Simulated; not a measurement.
# C2ClO4Pb2, a composed functional: a self-consistent calculation at fixed positions

Program: an electronic-structure code (development build), plane waves with its own PAW datasets. The cell is a crystal's, with a point defect. It was generated, and needn't be a real material.

## Input

Lengths are in Å, energies in eV and positions fractional. Keys for the starting density, mixing and convergence are left out.

```yaml
crystal:
  lattice:
    - [3.100441, 3.045086, -0.006665]
    - [3.008724, -2.95228, 0.100366]
    - [0.735445, 0.184446, -9.488263]
  atoms:
    - { symbol: C, position: [0.655399, 0.396301, 0.491008] }
    - { symbol: C, position: [0.365611, 0.647881, 0.502896] }
    - { symbol: Cl, position: [0.32417, 0.242662, 0.869085] }
    - { symbol: O, position: [0.788541, 0.329271, 0.616497] }
    - { symbol: O, position: [0.657584, 0.240199, 0.388948] }
    - { symbol: O, position: [0.225262, 0.70283, 0.401259] }
    - { symbol: O, position: [0.38147, 0.755371, 0.603573] }
    - { symbol: Pb, position: [0.782841, 0.800575, 0.798314] }
    - { symbol: Pb, position: [0.270578, 0.212778, 0.222072] }
kpoints:
  mp_grid: { grid: [4, 4, 2], shift: [0.0, 0.5, 0.0] }
magnetization:
  spin_polarized: false
scf:
  occupations: { method: fermi_dirac }
  lower_state_search: "off"
hamiltonian:
  pseudopotentials: { kind: paw }
  xc: { exchange: pbe, correlation: lyp }
basis:
  ecutwfc: 420
```

## Result

- Free energy: -27633.8138 eV per cell, -3070.4238 eV per atom (its zero depends on the PAW datasets)
- Energy extrapolated to zero smearing: -27633.7716 eV per cell
- Valence electrons: 67
- k-points at the start of the run: 16
- Spin: not polarised

Electrons near each atom are the smooth valence density's integral over a sphere (radii in Å: C 1.06, Cl 1.28, O 0.95, Pb 1.40). The spheres may overlap, only waves up to 11 Å⁻¹ are summed, and the values aren't ionic charges.

| Atom | Electrons |
|---|---|
| C 1 | 5.42 |
| C 2 | 6.75 |
| Cl 3 | 6.19 |
| O 4 | 5.75 |
| O 5 | 6.07 |
| O 6 | 6.06 |
| O 7 | 6.30 |
| Pb 8 | 11.72 |
| Pb 9 | 11.77 |

Long-wave Fourier components of the smooth valence density, as its integral over the cell times exp(-iG·r), in electrons:

| h k l | d, Å | Re | Im |
|---|---|---|---|
| 0 0 1 | 9.494 | -15.2 | 4.56 |
| 0 0 2 | 4.747 | -8.01 | 7.64 |
| 1 0 0 | 4.334 | -9.68 | -3.77 |
| 0 1 0 | 4.215 | -1.93 | -4.23 |
| 1 0 1 | 4.051 | -10.4 | -0.79 |
| 0 1 1 | 3.876 | -6.55 | -3.47 |
| 1 0 -1 | 3.843 | 21.3 | -3.41 |
| 0 1 -1 | 3.829 | 21.8 | -3.52 |
| 1 0 2 | 3.318 | -6.27 | 0.13 |
| 0 1 2 | 3.178 | -9.61 | 5.08 |
| 0 0 3 | 3.165 | -9.36 | 3.77 |
| 0 1 -2 | 3.126 | -5.09 | 1.38 |
| 1 0 -2 | 3.095 | -1.87 | 0.38 |
| 1 1 0 | 3.048 | 0.92 | 1.76 |

This state isn't known to be the ground state.
